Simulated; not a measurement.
# La4As8, PBE: a self-consistent calculation at fixed positions

Program: an electronic-structure code (development build), plane waves with its own PAW datasets. The cell is a known structure type with other elements put in, at an estimated volume. It was generated, and needn't be a real material.

## Input

Lengths are in Å, energies in eV and positions fractional. Keys for the starting density, mixing and convergence are left out.

```yaml
crystal:
  lattice:
    - [6.545155, 0.0, 0.0]
    - [0.0, 6.545155, 0.0]
    - [0.0, 0.0, 6.545155]
  atoms:
    - { symbol: La, position: [0.0, 0.0, 0.0] }
    - { symbol: La, position: [0.5, 0.0, 0.5] }
    - { symbol: La, position: [0.5, 0.5, 0.0] }
    - { symbol: La, position: [0.0, 0.5, 0.5] }
    - { symbol: As, position: [0.38317, 0.38317, 0.38317] }
    - { symbol: As, position: [0.11683, 0.61683, 0.88317] }
    - { symbol: As, position: [0.88317, 0.11683, 0.61683] }
    - { symbol: As, position: [0.61683, 0.88317, 0.11683] }
    - { symbol: As, position: [0.61683, 0.61683, 0.61683] }
    - { symbol: As, position: [0.88317, 0.38317, 0.11683] }
    - { symbol: As, position: [0.11683, 0.88317, 0.38317] }
    - { symbol: As, position: [0.38317, 0.11683, 0.88317] }
kpoints:
  mp_grid: { grid: [3, 3, 3], shift: [0.5, 0.5, 0.5] }
magnetization:
  spin_polarized: false
scf:
  occupations: { method: fermi_dirac }
  lower_state_search: "off"
hamiltonian:
  pseudopotentials: { kind: paw }
  xc: pbe
basis:
  ecutwfc: 420
```

## Result

- Free energy: -63850.1184 eV per cell, -5320.8432 eV per atom (its zero depends on the PAW datasets)
- Energy extrapolated to zero smearing: -63849.9203 eV per cell
- Valence electrons: 164
- k-points at the start of the run: 4
- Spin: not polarised

Electrons near each atom are the smooth valence density's integral over a sphere (radii in Å: La 1.40, As 1.40). The spheres may overlap, only waves up to 11 Å⁻¹ are summed, and the values aren't ionic charges.

| Atom | Electrons |
|---|---|
| La 1 | 8.55 |
| La 2 | 8.55 |
| La 3 | 8.55 |
| La 4 | 8.55 |
| As 5 | 14.19 |
| As 6 | 14.19 |
| As 7 | 14.19 |
| As 8 | 14.19 |
| As 9 | 14.19 |
| As 10 | 14.19 |
| As 11 | 14.19 |
| As 12 | 14.19 |

Long-wave Fourier components of the smooth valence density, as its integral over the cell times exp(-iG·r), in electrons:

| h k l | d, Å | Re | Im |
|---|---|---|---|
| 1 1 1 | 3.779 | -15.0 | 0.00 |
| 1 1 -1 | 3.779 | -15.0 | 0.00 |
| 1 -1 1 | 3.779 | -15.0 | 0.00 |
| 1 -1 -1 | 3.779 | -15.0 | 0.00 |
| 0 0 2 | 3.273 | 27.2 | 0.00 |
| 0 2 0 | 3.273 | 27.2 | 0.00 |
| 2 0 0 | 3.273 | 27.2 | 0.00 |
| 0 2 1 | 2.927 | 52.8 | 0.00 |
| 0 2 -1 | 2.927 | -52.8 | 0.00 |
| 1 0 2 | 2.927 | 52.8 | 0.00 |
| 1 0 -2 | 2.927 | -52.8 | 0.00 |
| 2 1 0 | 2.927 | 52.8 | 0.00 |
| 2 -1 0 | 2.927 | -52.8 | 0.00 |
| 1 1 2 | 2.672 | -36.7 | 0.00 |

This state isn't known to be the ground state.
